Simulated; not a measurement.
# O, PBE: a self-consistent calculation at fixed positions

Program: an electronic-structure code (development build), plane waves with its own PAW datasets. The system is an isolated atom, molecule or cluster in a periodic box.

## Input

Lengths are in Å, energies in eV and positions fractional. Keys for the starting density, mixing and convergence are left out.

```yaml
crystal:
  lattice:
    - [5.585893, 0.0, 0.0]
    - [0.0, 9.065395, 0.0]
    - [0.0, 0.0, 9.429219]
  atoms:
    - { symbol: O, position: [0.943041, 0.226059, 0.57793] }
kpoints:
  mp_grid: { grid: [1, 1, 1], shift: [0.0, 0.0, 0.0] }
magnetization:
  spin_polarized: false
scf:
  occupations: { method: fermi_dirac }
  lower_state_search: "off"
hamiltonian:
  pseudopotentials: { kind: paw }
  xc: pbe
basis:
  ecutwfc: 420
```

## Result

- Free energy: -560.3313 eV per cell, -560.3313 eV per atom (its zero depends on the PAW datasets)
- Energy extrapolated to zero smearing: -560.1403 eV per cell
- Valence electrons: 6
- k-points at the start of the run: 1
- Spin: not polarised

Electrons near each atom are the smooth valence density's integral over a sphere (radii in Å: O 0.95). The spheres may overlap, only waves up to 11 Å⁻¹ are summed, and the values aren't ionic charges.

| Atom | Electrons |
|---|---|
| O 1 | 5.00 |

Long-wave Fourier components of the smooth valence density, as its integral over the cell times exp(-iG·r), in electrons:

| h k l | d, Å | Re | Im |
|---|---|---|---|
| 0 0 1 | 9.429 | -5.09 | 2.71 |
| 0 1 0 | 9.065 | 0.86 | -5.68 |
| 0 1 1 | 6.535 | 1.84 | 5.21 |
| 0 1 -1 | 6.535 | -3.30 | 4.43 |
| 1 0 0 | 5.586 | 5.03 | 1.88 |
| 1 0 1 | 4.806 | -5.12 | 0.68 |
| 1 0 -1 | 4.806 | -3.42 | -3.87 |
| 1 1 0 | 4.756 | 2.51 | -4.50 |
| 1 -1 0 | 4.756 | -1.06 | 5.04 |
| 0 0 2 | 4.715 | 2.86 | -4.26 |
| 0 2 0 | 4.533 | -4.84 | -1.50 |
| 1 1 1 | 4.246 | -0.09 | 4.97 |
| 1 1 -1 | 4.246 | -4.17 | 2.69 |
| 1 -1 1 | 4.246 | -1.38 | -4.77 |

This state isn't known to be the ground state.
